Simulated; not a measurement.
# Rb2YbCl6Li, PBE +U: a self-consistent calculation at fixed positions

Program: an electronic-structure code (development build), plane waves with its own PAW datasets. The cell is a known structure type with other elements put in, at an estimated volume. It was generated, and needn't be a real material.

## Input

Lengths are in Å, energies in eV and positions fractional. Keys for the starting density, mixing and convergence are left out.

```yaml
crystal:
  lattice:
    - [0.0, 5.21102176, 5.21102176]
    - [5.21102176, 0.0, 5.21102176]
    - [5.21102176, 5.21102176, 0.0]
  symmetry: { detect: false, time_reversal: true }
  atoms:
    - { symbol: Rb, position: [0.25, 0.25, 0.25] }
    - { symbol: Rb, position: [0.75, 0.75, 0.75] }
    - { symbol: Yb, position: [0.0, 0.0, 0.0], spin: 1.0 }
    - { symbol: Cl, position: [0.7561, 0.2439, 0.2439] }
    - { symbol: Cl, position: [0.2439, 0.7561, 0.2439] }
    - { symbol: Cl, position: [0.2439, 0.7561, 0.7561] }
    - { symbol: Cl, position: [0.7561, 0.2439, 0.7561] }
    - { symbol: Cl, position: [0.2439, 0.2439, 0.7561] }
    - { symbol: Cl, position: [0.7561, 0.7561, 0.2439] }
    - { symbol: Li, position: [0.5, 0.5, 0.5] }
kpoints:
  mp_grid: { grid: [3, 3, 3], shift: [0.0, 0.0, 0.0] }
magnetization:
  spin_polarized: true
scf:
  occupations: { method: cold, width: 0.035 }
  lower_state_search: standard
hamiltonian:
  pseudopotentials: { kind: paw }
  xc: pbe
  hubbard:
    projectors: all-electron-ortho-atomic
    sites: [{ species: Yb, l: f, u_eff: 5.02 }]
basis:
  ecutwfc: 420
```

## Result

- Free energy: -27030.4461 eV per cell, -2703.0446 eV per atom (its zero depends on the PAW datasets)
- Energy extrapolated to zero smearing: -27030.4461 eV per cell
- Valence electrons: 87
- k-points at the start of the run: 14
- Spin: collinear
- Total spin moment of the cell: about 1.0 μB

Electrons near each atom are the smooth valence density's integral over a sphere (radii in Å: Rb 1.40, Yb 1.40, Cl 1.28, Li 1.40). The spheres may overlap, only waves up to 11 Å⁻¹ are summed, and the values aren't ionic charges. The spin moments are the program's own, from other spheres that don't overlap.

| Atom | Electrons | Spin moment, μB |
|---|---|---|
| Rb 1 | 7.42 | 0.00 |
| Rb 2 | 7.42 | 0.00 |
| Yb 3 | 22.01 | 0.95 |
| Cl 4 | 6.26 | 0.01 |
| Cl 5 | 6.26 | 0.01 |
| Cl 6 | 6.26 | 0.01 |
| Cl 7 | 6.26 | 0.01 |
| Cl 8 | 6.26 | 0.01 |
| Cl 9 | 6.26 | 0.01 |
| Li 10 | 2.44 | 0.00 |

Eigenvalues of the Hubbard occupation matrices (spin up; spin down):

- Yb 3 4f: 1.00 1.00 1.00 1.00 1.00 1.00 1.00; 0.07 1.00 1.00 1.00 1.00 1.00 1.00

Long-wave Fourier components of the smooth valence density, as its integral over the cell times exp(-iG·r), in electrons:

| h k l | d, Å | Re | Im |
|---|---|---|---|
| 0 0 1 | 6.017 | 20.1 | 0.00 |
| 0 1 0 | 6.017 | 20.1 | 0.00 |
| 1 0 0 | 6.017 | 20.1 | 0.00 |
| 1 1 1 | 6.017 | 20.1 | 0.00 |
| 0 1 1 | 5.211 | 20.9 | 0.00 |
| 1 0 1 | 5.211 | 20.9 | 0.00 |
| 1 1 0 | 5.211 | 20.9 | 0.00 |
| 1 2 1 | 3.685 | 21.4 | 0.00 |
| 2 1 1 | 3.685 | 21.4 | 0.00 |
| 0 1 -1 | 3.685 | 21.4 | 0.00 |
| 1 0 -1 | 3.685 | 21.4 | 0.00 |
| 1 1 2 | 3.685 | 21.4 | 0.00 |
| 1 -1 0 | 3.685 | 21.4 | 0.00 |
| 0 1 2 | 3.142 | 14.5 | 0.00 |

This state isn't known to be the ground state.
